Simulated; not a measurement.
# Cs2Sb2O4, a composed functional: a self-consistent calculation at fixed positions

Program: an electronic-structure code (development build), plane waves with its own PAW datasets. The cell is a crystal's, with a point defect. It was generated, and needn't be a real material.

## Input

Lengths are in Å, energies in eV and positions fractional. Keys for the starting density, mixing and convergence are left out.

```yaml
crystal:
  lattice:
    - [4.151747, 4.96491, -0.077783]
    - [4.22372, -5.024583, -0.022112]
    - [3.104447, 0.005267, -4.806693]
  atoms:
    - { symbol: Cs, position: [0.629018, 0.330462, 0.738235] }
    - { symbol: Cs, position: [0.335104, 0.643031, 0.281553] }
    - { symbol: Sb, position: [0.068022, 0.893922, 0.779642] }
    - { symbol: Sb, position: [0.928226, 0.086462, 0.24461] }
    - { symbol: O, position: [0.794413, 0.895408, 0.717501] }
    - { symbol: O, position: [0.154536, 0.22029, 0.773107] }
    - { symbol: O, position: [0.19793, 0.094488, 0.354495] }
    - { symbol: O, position: [0.87293, 0.757483, 0.20009] }
kpoints:
  mp_grid: { grid: [2, 2, 3], shift: [0, 0, 0] }
magnetization:
  spin_polarized: false
scf:
  occupations: { method: gaussian, width: 0.0139 }
hamiltonian:
  pseudopotentials: { kind: paw }
  xc:
    exchange: hjs_pbesol
    correlation: pbesol
    exx: { coeff: 0.306, omega: 0.276 }
basis:
  ecutwfc: 420
```

## Result

The hybrid ran on the mesh above. Its free energy and density were then corrected to a 3×3×4 mesh, by adding the change that a PBEsol run showed between the two meshes.

- Free energy: -26368.4463 eV per cell, -3296.0558 eV per atom (its zero depends on the PAW datasets)
- Valence electrons: 72
- k-points at the start of the run: 8
- Spin: not polarised

Electrons near each atom are the smooth valence density's integral over a sphere (radii in Å: Cs 1.40, Sb 1.40, O 0.95). The spheres may overlap, only waves up to 11 Å⁻¹ are summed, and the values aren't ionic charges.

| Atom | Electrons |
|---|---|
| Cs 1 | 6.69 |
| Cs 2 | 6.70 |
| Sb 3 | 13.52 |
| Sb 4 | 12.96 |
| O 5 | 5.71 |
| O 6 | 5.63 |
| O 7 | 5.70 |
| O 8 | 5.65 |

Long-wave Fourier components of the smooth valence density, as the integral over the cell of the density times exp(-iG·r), in electrons:

| h k l | d, Å | Re | Im |
|---|---|---|---|
| 0 1 0 | 5.771 | 23.9 | 1.12 |
| 1 0 0 | 5.673 | 25.4 | -1.20 |
| 1 -1 0 | 4.994 | 26.1 | -2.24 |
| 0 1 1 | 4.922 | 0.53 | 3.99 |
| 1 0 1 | 4.917 | 3.33 | 1.05 |
| 0 0 1 | 4.769 | -0.97 | 1.24 |
| 1 1 1 | 4.094 | -4.93 | 1.47 |
| 1 1 0 | 3.490 | 16.9 | 2.89 |
| 1 -1 1 | 3.469 | 13.5 | -0.25 |
| 1 -1 -1 | 3.429 | -13.5 | -2.22 |
| 0 2 1 | 3.184 | -31.5 | 0.07 |
| 2 0 1 | 3.148 | 28.7 | -0.26 |
| 0 1 -1 | 3.061 | 0.27 | 1.53 |
| 1 0 -1 | 3.033 | 0.46 | 3.00 |

This state isn't known to be the ground state.
